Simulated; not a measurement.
# Mn2U2O8, PBEsol: a self-consistent calculation at fixed positions

Program: an electronic-structure code (development build), plane waves with its own PAW datasets. The cell matches entry 1008131 of the Crystallography Open Database, at 1.036 times its volume per atom.

## Input

Lengths are in Å, energies in eV and positions fractional. Keys for the starting density, mixing and convergence are left out.

```yaml
crystal:
  lattice:
    - [-3.362565, 3.533046, 3.414671]
    - [3.362565, -3.533046, 3.414671]
    - [3.362565, 3.533046, -3.414671]
  atoms:
    - { symbol: Mn, position: [0.5, 0.5, 0.0] }
    - { symbol: Mn, position: [0.0, 0.5, 0.5] }
    - { symbol: U, position: [0.27, 0.02, 0.25] }
    - { symbol: U, position: [0.73, 0.98, 0.75] }
    - { symbol: O, position: [0.272, 0.315, 0.543] }
    - { symbol: O, position: [0.272, 0.729, 0.957] }
    - { symbol: O, position: [0.728, 0.271, 0.043] }
    - { symbol: O, position: [0.728, 0.685, 0.457] }
    - { symbol: O, position: [0.181, 0.195, 0.986] }
    - { symbol: O, position: [0.709, 0.195, 0.514] }
    - { symbol: O, position: [0.819, 0.805, 0.014] }
    - { symbol: O, position: [0.291, 0.805, 0.486] }
kpoints:
  mp_grid: { grid: [4, 4, 4], shift: [0.0, 0.0, 0.0] }
magnetization:
  spin_polarized: false
scf:
  occupations: { method: fermi_dirac }
  lower_state_search: "off"
hamiltonian:
  pseudopotentials: { kind: paw }
  xc: pbesol
basis:
  ecutwfc: 420
```

## Result

- Free energy: -40041.0324 eV per cell, -3336.7527 eV per atom (its zero depends on the PAW datasets)
- Energy extrapolated to zero smearing: -40040.7149 eV per cell
- Valence electrons: 106
- k-points at the start of the run: 18
- Spin: not polarised

Electrons near each atom are the smooth valence density's integral over a sphere (radii in Å: Mn 1.40, U 1.40, O 0.95). The spheres may overlap, only waves up to 11 Å⁻¹ are summed, and the values aren't ionic charges.

| Atom | Electrons |
|---|---|
| Mn 1 | 14.16 |
| Mn 2 | 14.16 |
| U 3 | 11.45 |
| U 4 | 11.45 |
| O 5 | 5.67 |
| O 6 | 5.67 |
| O 7 | 5.67 |
| O 8 | 5.67 |
| O 9 | 5.65 |
| O 10 | 5.65 |
| O 11 | 5.65 |
| O 12 | 5.65 |

Long-wave Fourier components of the smooth valence density, as the integral over the cell of the density times exp(-iG·r), in electrons:

| h k l | d, Å | Re | Im |
|---|---|---|---|
| 0 1 -1 | 4.911 | 3.51 | 0.00 |
| 1 0 0 | 4.911 | -3.51 | 0.00 |
| 1 0 -1 | 4.792 | -5.24 | 0.00 |
| 0 1 0 | 4.792 | -5.24 | 0.00 |
| 1 -1 1 | 3.533 | 8.70 | 0.00 |
| 1 1 -1 | 3.415 | 38.3 | 0.00 |
| 1 -1 -1 | 3.363 | 37.2 | 0.00 |
| 0 1 -2 | 2.844 | -19.4 | 0.00 |
| 1 0 1 | 2.844 | -19.4 | 0.00 |
| 1 -2 1 | 2.844 | -19.4 | 0.00 |
| 2 -1 0 | 2.844 | -19.4 | 0.00 |
| 0 2 -1 | 2.796 | 0.24 | 0.00 |
| 1 1 0 | 2.796 | -0.24 | 0.00 |
| 1 1 -2 | 2.796 | 0.24 | 0.00 |

This state isn't known to be the ground state. Spin polarisation was switched off, and a magnetic state may lie much lower.
